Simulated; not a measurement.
# Rb2I6Cu4, PBE +U: a self-consistent calculation at fixed positions

Program: an electronic-structure code (development build), plane waves with its own PAW datasets. The cell is a crystal's, with a point defect. It was generated, and needn't be a real material. It carries a charge of -1 e.

## Input

Lengths are in Å, energies in eV and positions fractional. Keys for the starting density, mixing and convergence are left out.

```yaml
crystal:
  lattice:
    - [5.32242, 6.488108, 0.089001]
    - [5.261696, -6.439482, -0.017419]
    - [-0.041377, -0.049259, -6.020009]
  atoms:
    - { symbol: Rb, position: [0.676689, 0.313112, 0.752291] }
    - { symbol: Rb, position: [0.326516, 0.670272, 0.224368] }
    - { symbol: I, position: [0.85891, 0.848985, 0.976553] }
    - { symbol: Cu, position: [0.144277, 0.147153, 0.477974], spin: 1.0 }
    - { symbol: Cu, position: [0.149061, 0.131294, 0.953535], spin: 1.0 }
    - { symbol: Cu, position: [0.839393, 0.849934, 0.505838], spin: 1.0 }
    - { symbol: I, position: [0.147261, 0.90484, 0.722368] }
    - { symbol: I, position: [0.885407, 0.126148, 0.217016] }
    - { symbol: Cu, position: [0.583977, 0.8234, 0.774252], spin: 1.0 }
    - { symbol: I, position: [0.403807, 0.161503, 0.238966] }
    - { symbol: I, position: [0.826657, 0.589559, 0.269834] }
    - { symbol: I, position: [0.153715, 0.371367, 0.743366] }
kpoints:
  mp_grid: { grid: [3, 3, 3], shift: [0.0, 0.0, 0.5] }
magnetization:
  spin_polarized: true
scf:
  occupations: { method: fermi_dirac }
  lower_state_search: "off"
hamiltonian:
  pseudopotentials: { kind: paw }
  xc: pbe
  hubbard:
    projectors: all-electron-ortho-atomic
    sites: [{ species: Cu, l: d, u_eff: 1.14 }]
total_charge: -1
basis:
  ecutwfc: 420
```

## Result

- Free energy: -78103.9481 eV per cell, -6508.6623 eV per atom (its zero depends on the PAW datasets)
- Energy extrapolated to zero smearing: -78103.8667 eV per cell
- Valence electrons: 197
- k-points at the start of the run: 14
- Spin: collinear, with every site's spin moment under 0.01 μB

Electrons near each atom are the smooth valence density's integral over a sphere (radii in Å: Rb 1.40, I 1.40, Cu 1.40). The spheres may overlap, only waves up to 11 Å⁻¹ are summed, and the values aren't ionic charges.

| Atom | Electrons |
|---|---|
| Rb 1 | 7.43 |
| Rb 2 | 7.43 |
| I 3 | 15.38 |
| Cu 4 | 18.69 |
| Cu 5 | 18.87 |
| Cu 6 | 18.35 |
| I 7 | 15.32 |
| I 8 | 15.25 |
| Cu 9 | 18.25 |
| I 10 | 15.19 |
| I 11 | 15.23 |
| I 12 | 15.28 |

Long-wave Fourier components of the smooth valence density, as the integral over the cell of the density times exp(-iG·r), in electrons:

| h k l | d, Å | Re | Im |
|---|---|---|---|
| 1 0 0 | 8.225 | 43.3 | -2.21 |
| 0 1 0 | 8.152 | 52.7 | -3.04 |
| 1 -1 0 | 6.463 | 67.0 | 1.74 |
| 0 0 1 | 6.019 | -0.86 | 8.61 |
| 1 1 0 | 5.292 | -31.0 | -18.0 |
| 1 0 -1 | 4.907 | -20.7 | -0.52 |
| 0 1 -1 | 4.843 | 17.7 | -10.9 |
| 0 1 1 | 4.842 | -14.1 | 5.28 |
| 1 0 1 | 4.810 | 10.2 | -1.90 |
| 1 -1 -1 | 4.441 | 14.9 | -1.93 |
| 1 -1 1 | 4.369 | -24.5 | 10.7 |
| 2 0 0 | 4.113 | -26.0 | -7.58 |
| 0 2 0 | 4.076 | -28.0 | -3.13 |
| 2 -1 0 | 4.003 | 34.3 | -5.72 |

This state isn't known to be the ground state.
